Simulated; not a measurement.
# Zn2SnCuS4, PBE: a self-consistent calculation at fixed positions

Program: an electronic-structure code (development build), plane waves with its own PAW datasets. The cell is a crystal's, with a point defect. It was generated, and needn't be a real material.

## Input

Lengths are in Å, energies in eV and positions fractional. Keys for the starting density, mixing and convergence are left out.

```yaml
crystal:
  lattice:
    - [0.091775, 5.556661, -0.091225]
    - [5.327259, 0.091775, -0.047746]
    - [2.756649, 2.914271, -5.344819]
  atoms:
    - { symbol: Zn, position: [0.748598, 0.248236, 0.506269] }
    - { symbol: Zn, position: [0.24253, 0.757599, 0.500537] }
    - { symbol: Sn, position: [0.002711, 0.995665, 0.995466] }
    - { symbol: Cu, position: [0.501796, 0.504123, 0.000606], spin: 1.0 }
    - { symbol: S, position: [0.616842, 0.622265, 0.253866] }
    - { symbol: S, position: [0.38041, 0.876053, 0.739387] }
    - { symbol: S, position: [0.133017, 0.121132, 0.242413] }
    - { symbol: S, position: [0.880424, 0.362811, 0.766474] }
kpoints:
  mp_grid: { grid: [4, 4, 4], shift: [0.0, 0.5, 0.0] }
magnetization:
  spin_polarized: true
scf:
  occupations: { method: fermi_dirac }
hamiltonian:
  pseudopotentials: { kind: paw }
  xc: pbe
total_charge: -1
basis:
  ecutwfc: 420
```

## Result

- Free energy: -22887.6434 eV per cell, -2860.9554 eV per atom (its zero depends on the PAW datasets)
- Energy extrapolated to zero smearing: -22887.5844 eV per cell
- Valence electrons: 82
- k-points at the start of the run: 32
- Spin: collinear, with every site's spin moment under 0.01 μB

Electrons near each atom are the smooth valence density's integral over a sphere (radii in Å: Zn 1.40, Sn 1.40, Cu 1.40, S 1.32). The spheres may overlap, only waves up to 11 Å⁻¹ are summed, and the values aren't ionic charges.

| Atom | Electrons |
|---|---|
| Zn 1 | 11.50 |
| Zn 2 | 11.63 |
| Sn 3 | 12.88 |
| Cu 4 | 18.78 |
| S 5 | 5.58 |
| S 6 | 5.62 |
| S 7 | 5.58 |
| S 8 | 5.65 |

Long-wave Fourier components of the smooth valence density, as its integral over the cell times exp(-iG·r), in electrons:

| h k l | d, Å | Re | Im |
|---|---|---|---|
| 0 0 1 | 5.273 | 7.97 | 0.63 |
| 1 0 1 | 4.981 | -6.30 | 0.96 |
| 1 0 0 | 4.847 | -5.95 | -0.32 |
| 0 1 1 | 4.786 | -6.29 | 0.61 |
| 0 1 0 | 4.721 | -5.17 | 0.50 |
| 1 1 1 | 3.908 | 6.94 | -0.43 |
| 1 -1 0 | 3.780 | 6.91 | -0.71 |
| 1 1 2 | 3.195 | 40.8 | 11.0 |
| 1 -1 1 | 3.088 | 39.6 | -10.7 |
| 1 1 0 | 3.087 | 40.3 | -11.4 |
| 1 -1 -1 | 3.057 | 40.4 | 11.8 |
| 1 0 2 | 3.015 | -6.21 | 1.17 |
| 0 1 2 | 2.957 | -6.36 | 0.38 |
| 1 0 -1 | 2.926 | -5.86 | -0.25 |

This state isn't known to be the ground state.
